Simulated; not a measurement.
# FeSi3, HSE06: a self-consistent calculation at fixed positions

Program: an electronic-structure code (development build), plane waves with its own PAW datasets. The cell is a known structure type with other elements put in, at an estimated volume. It was generated, and needn't be a real material.

## Input

Lengths are in Å, energies in eV and positions fractional. Keys for the starting density, mixing and convergence are left out.

```yaml
crystal:
  lattice:
    - [3.8137569, 0.0, 0.0]
    - [0.0, 3.8137569, 0.0]
    - [0.0, 0.0, 3.8137569]
  atoms:
    - { symbol: Fe, position: [0.0, 0.0, 0.0] }
    - { symbol: Si, position: [0.0, 0.5, 0.5] }
    - { symbol: Si, position: [0.5, 0.0, 0.5] }
    - { symbol: Si, position: [0.5, 0.5, 0.0] }
kpoints:
  mp_grid: { grid: [3, 3, 3], shift: [0, 0, 0] }
magnetization:
  spin_polarized: false
scf:
  occupations: { method: fermi_dirac, width: 0.0665 }
hamiltonian:
  pseudopotentials: { kind: paw }
  xc: hse06
basis:
  ecutwfc: 420
```

## Result

The hybrid ran on the mesh above. Its free energy and density were then corrected to a 5×5×5 mesh, by adding the change that a PBE run showed between the two meshes.

- Free energy: -6384.1680 eV per cell, -1596.0420 eV per atom (its zero depends on the PAW datasets)
- Valence electrons: 28
- k-points at the start of the run: 4
- Spin: not polarised

Electrons near each atom are the smooth valence density's integral over a sphere (radii in Å: Fe 1.40, Si 1.40). The spheres may overlap, only waves up to 11 Å⁻¹ are summed, and the values aren't ionic charges.

| Atom | Electrons |
|---|---|
| Fe 1 | 15.76 |
| Si 2 | 3.39 |
| Si 3 | 3.39 |
| Si 4 | 3.39 |

Long-wave Fourier components of the smooth valence density, as its integral over the cell times exp(-iG·r), in electrons:

| h k l | d, Å | Re | Im |
|---|---|---|---|
| 0 0 1 | 3.814 | 11.1 | 0.00 |
| 0 1 0 | 3.814 | 11.1 | 0.00 |
| 1 0 0 | 3.814 | 11.1 | 0.00 |
| 0 1 1 | 2.697 | 10.0 | 0.00 |
| 0 1 -1 | 2.697 | 10.0 | 0.00 |
| 1 0 1 | 2.697 | 10.0 | 0.00 |
| 1 0 -1 | 2.697 | 10.0 | 0.00 |
| 1 1 0 | 2.697 | 10.0 | 0.00 |
| 1 -1 0 | 2.697 | 10.0 | 0.00 |
| 1 1 1 | 2.202 | 9.63 | 0.00 |
| 1 1 -1 | 2.202 | 9.63 | 0.00 |
| 1 -1 1 | 2.202 | 9.63 | 0.00 |
| 1 -1 -1 | 2.202 | 9.63 | 0.00 |
| 0 0 2 | 1.907 | 7.80 | 0.00 |

A later search on this cell and these settings reached a state 29 meV per atom lower, so the state above isn't the ground state.
